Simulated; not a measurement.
# Ir2Sb4, r2SCAN: a self-consistent calculation at fixed positions

Program: an electronic-structure code (development build), plane waves with its own PAW datasets. The cell is a known structure type with other elements put in, at an estimated volume. It was generated, and needn't be a real material.

## Input

Lengths are in Å, energies in eV and positions fractional. Keys for the starting density, mixing and convergence are left out.

```yaml
crystal:
  lattice:
    - [5.32898432, 0.0, 0.0]
    - [0.0, 6.49548661, 0.0]
    - [0.0, 0.0, 3.57835659]
  atoms:
    - { symbol: Ir, position: [0.0, 0.0, 0.0] }
    - { symbol: Ir, position: [0.5, 0.5, 0.5] }
    - { symbol: Sb, position: [0.2189, 0.3593, 0.0] }
    - { symbol: Sb, position: [0.7811, 0.6407, 0.0] }
    - { symbol: Sb, position: [0.7189, 0.1407, 0.5] }
    - { symbol: Sb, position: [0.2811, 0.8593, 0.5] }
kpoints:
  mp_grid: { grid: [4, 3, 5], shift: [0.5, 0.5, 0.5] }
magnetization:
  spin_polarized: false
scf:
  occupations: { method: fermi_dirac }
  lower_state_search: "off"
hamiltonian:
  pseudopotentials: { kind: paw }
  xc: r2scan
basis:
  ecutwfc: 500
```

## Result

- Free energy: -49895.2131 eV per cell, -8315.8688 eV per atom (its zero depends on the PAW datasets)
- Energy extrapolated to zero smearing: -49895.1877 eV per cell
- Valence electrons: 94
- k-points at the start of the run: 12
- Spin: not polarised

Electrons near each atom are the smooth valence density's integral over a sphere (radii in Å: Ir 1.40, Sb 1.40). The spheres may overlap, only waves up to 11 Å⁻¹ are summed, and the values aren't ionic charges.

| Atom | Electrons |
|---|---|
| Ir 1 | 16.55 |
| Ir 2 | 16.55 |
| Sb 3 | 13.36 |
| Sb 4 | 13.36 |
| Sb 5 | 13.36 |
| Sb 6 | 13.36 |

Long-wave Fourier components of the smooth valence density, as the integral over the cell of the density times exp(-iG·r), in electrons:

| h k l | d, Å | Re | Im |
|---|---|---|---|
| 1 1 0 | 4.120 | 20.0 | 0.00 |
| 1 -1 0 | 4.120 | 20.0 | 0.00 |
| 0 2 0 | 3.248 | 14.3 | 0.00 |
| 0 1 1 | 3.134 | -2.39 | 0.00 |
| 0 1 -1 | 3.134 | -2.39 | 0.00 |
| 1 0 1 | 2.971 | 26.8 | 0.00 |
| 1 0 -1 | 2.971 | 26.8 | 0.00 |
| 1 2 0 | 2.773 | 31.8 | 0.00 |
| 1 -2 0 | 2.773 | -31.8 | 0.00 |
| 1 1 1 | 2.702 | -24.5 | 0.00 |
| 1 1 -1 | 2.702 | -24.5 | 0.00 |
| 1 -1 1 | 2.702 | 24.5 | 0.00 |
| 1 -1 -1 | 2.702 | 24.5 | 0.00 |
| 2 0 0 | 2.664 | -11.9 | 0.00 |

This state isn't known to be the ground state.
